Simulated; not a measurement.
# CdMgC2O6, r2SCAN: a self-consistent calculation at fixed positions

Program: an electronic-structure code (development build), plane waves with its own PAW datasets. The cell matches entry 9000106 of the Crystallography Open Database, at 1.042 times its volume per atom.

## Input

Lengths are in Å, energies in eV and positions fractional. Keys for the starting density, mixing and convergence are left out.

```yaml
crystal:
  lattice:
    - [2.421722, 4.194542, 0.0]
    - [-2.421722, 4.194542, 0.0]
    - [0.0, -2.796361, 5.286187]
  atoms:
    - { symbol: Cd, position: [0.0, 0.0, 0.0] }
    - { symbol: Mg, position: [0.5, 0.5, 0.5] }
    - { symbol: C, position: [0.2435, 0.2435, 0.7305] }
    - { symbol: C, position: [0.7565, 0.7565, 0.2695] }
    - { symbol: O, position: [0.7618, 0.7662, 0.8367] }
    - { symbol: O, position: [0.3087, 0.7618, 0.8367] }
    - { symbol: O, position: [0.7662, 0.3087, 0.8367] }
    - { symbol: O, position: [0.2382, 0.2338, 0.1633] }
    - { symbol: O, position: [0.6913, 0.2382, 0.1633] }
    - { symbol: O, position: [0.2338, 0.6913, 0.1633] }
kpoints:
  mp_grid: { grid: [5, 5, 4], shift: [0.5, 0.5, 0.5] }
magnetization:
  spin_polarized: false
scf:
  occupations: { method: fermi_dirac }
  lower_state_search: "off"
hamiltonian:
  pseudopotentials: { kind: paw }
  xc: r2scan
basis:
  ecutwfc: 500
```

## Result

- Free energy: -14072.3575 eV per cell, -1407.2357 eV per atom (its zero depends on the PAW datasets)
- Energy extrapolated to zero smearing: -14072.2847 eV per cell
- Valence electrons: 74
- k-points at the start of the run: 50
- Spin: not polarised

Electrons near each atom are the smooth valence density's integral over a sphere (radii in Å: Cd 1.40, Mg 1.40, C 1.06, O 0.95). The spheres may overlap, only waves up to 11 Å⁻¹ are summed, and the values aren't ionic charges.

| Atom | Electrons |
|---|---|
| Cd 1 | 22.35 |
| Mg 2 | 9.05 |
| C 3 | 2.75 |
| C 4 | 2.75 |
| O 5 | 5.66 |
| O 6 | 5.66 |
| O 7 | 5.66 |
| O 8 | 5.66 |
| O 9 | 5.66 |
| O 10 | 5.66 |

Long-wave Fourier components of the smooth valence density, as its integral over the cell times exp(-iG·r), in electrons:

| h k l | d, Å | Re | Im |
|---|---|---|---|
| 0 0 1 | 5.286 | 24.8 | 0.00 |
| 1 0 0 | 4.055 | 5.96 | 0.00 |
| 0 1 0 | 4.055 | 5.96 | 0.00 |
| 1 1 -1 | 4.055 | 5.96 | 0.00 |
| 1 0 -1 | 3.708 | 25.5 | 0.00 |
| 0 1 -1 | 3.708 | 25.5 | 0.00 |
| 1 1 0 | 3.708 | 25.5 | 0.00 |
| 0 1 1 | 2.881 | 14.7 | 0.00 |
| 1 0 1 | 2.881 | 14.7 | 0.00 |
| 1 1 -2 | 2.881 | 14.7 | 0.00 |
| 0 0 2 | 2.643 | 4.07 | 0.00 |
| 1 0 -2 | 2.530 | 13.6 | 0.00 |
| 0 1 -2 | 2.530 | 13.6 | 0.00 |
| 1 1 1 | 2.530 | 13.6 | 0.00 |

This state isn't known to be the ground state.
